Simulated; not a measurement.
# Ba2CuHoO6, a composed functional: a self-consistent calculation at fixed positions

Program: an electronic-structure code (development build), plane waves with its own PAW datasets. The cell is a known structure type with other elements put in, at an estimated volume. It was generated, and needn't be a real material.

## Input

Lengths are in Å, energies in eV and positions fractional. Keys for the starting density, mixing and convergence are left out.

```yaml
crystal:
  lattice:
    - [0.0, 5.712352, 0.0]
    - [5.712352, 0.0, 0.0]
    - [2.856176, 2.856176, -4.433125]
  atoms:
    - { symbol: Ba, position: [0.75, 0.25, 0.5] }
    - { symbol: Ba, position: [0.25, 0.75, 0.5] }
    - { symbol: Cu, position: [0.0, 0.0, 0.0] }
    - { symbol: Ho, position: [0.5, 0.5, 0.0] }
    - { symbol: O, position: [0.238, 0.272, 0.0] }
    - { symbol: O, position: [0.272, 0.762, 0.0] }
    - { symbol: O, position: [0.762, 0.728, 0.0] }
    - { symbol: O, position: [0.728, 0.238, 0.0] }
    - { symbol: O, position: [0.28, 0.28, 0.44] }
    - { symbol: O, position: [0.72, 0.72, 0.56] }
kpoints:
  mp_grid: { grid: [4, 4, 4], shift: [0.0, 0.0, 0.0] }
magnetization:
  spin_polarized: false
scf:
  occupations: { method: fermi_dirac }
  lower_state_search: "off"
hamiltonian:
  pseudopotentials: { kind: paw }
  xc:
    exchange: { pbe: { weight: 1.0, kappa: 1.1, mu: 0.2601 } }
    correlation: lyp
basis:
  ecutwfc: 420
```

## Result

- Free energy: -33432.4297 eV per cell, -3343.2430 eV per atom (its zero depends on the PAW datasets)
- Energy extrapolated to zero smearing: -33432.1728 eV per cell
- Valence electrons: 96
- k-points at the start of the run: 14
- Spin: not polarised

Electrons near each atom are the smooth valence density's integral over a sphere (radii in Å: Ba 1.40, Cu 1.40, Ho 1.40, O 0.95). The spheres may overlap, only waves up to 11 Å⁻¹ are summed, and the values aren't ionic charges.

| Atom | Electrons |
|---|---|
| Ba 1 | 7.41 |
| Ba 2 | 7.41 |
| Cu 3 | 18.48 |
| Ho 4 | 20.37 |
| O 5 | 5.66 |
| O 6 | 5.66 |
| O 7 | 5.66 |
| O 8 | 5.66 |
| O 9 | 5.65 |
| O 10 | 5.65 |

Long-wave Fourier components of the smooth valence density, as its integral over the cell times exp(-iG·r), in electrons:

| h k l | d, Å | Re | Im |
|---|---|---|---|
| 0 1 0 | 4.802 | -3.12 | 0.00 |
| 0 1 1 | 4.802 | -3.12 | 0.00 |
| 1 0 0 | 4.802 | -3.12 | 0.00 |
| 1 0 1 | 4.802 | -3.12 | 0.00 |
| 0 0 1 | 4.433 | 32.9 | 0.00 |
| 1 1 1 | 4.039 | 31.6 | 0.00 |
| 1 -1 0 | 4.039 | 31.6 | 0.00 |
| 1 1 0 | 2.986 | 26.0 | 0.00 |
| 1 1 2 | 2.986 | 26.0 | 0.00 |
| 1 -1 1 | 2.986 | 26.0 | 0.00 |
| 1 -1 -1 | 2.986 | 26.0 | 0.00 |
| 0 2 1 | 2.856 | 25.1 | 0.00 |
| 2 0 1 | 2.856 | 25.1 | 0.00 |
| 0 1 2 | 2.625 | 5.24 | 0.00 |

This state isn't known to be the ground state.
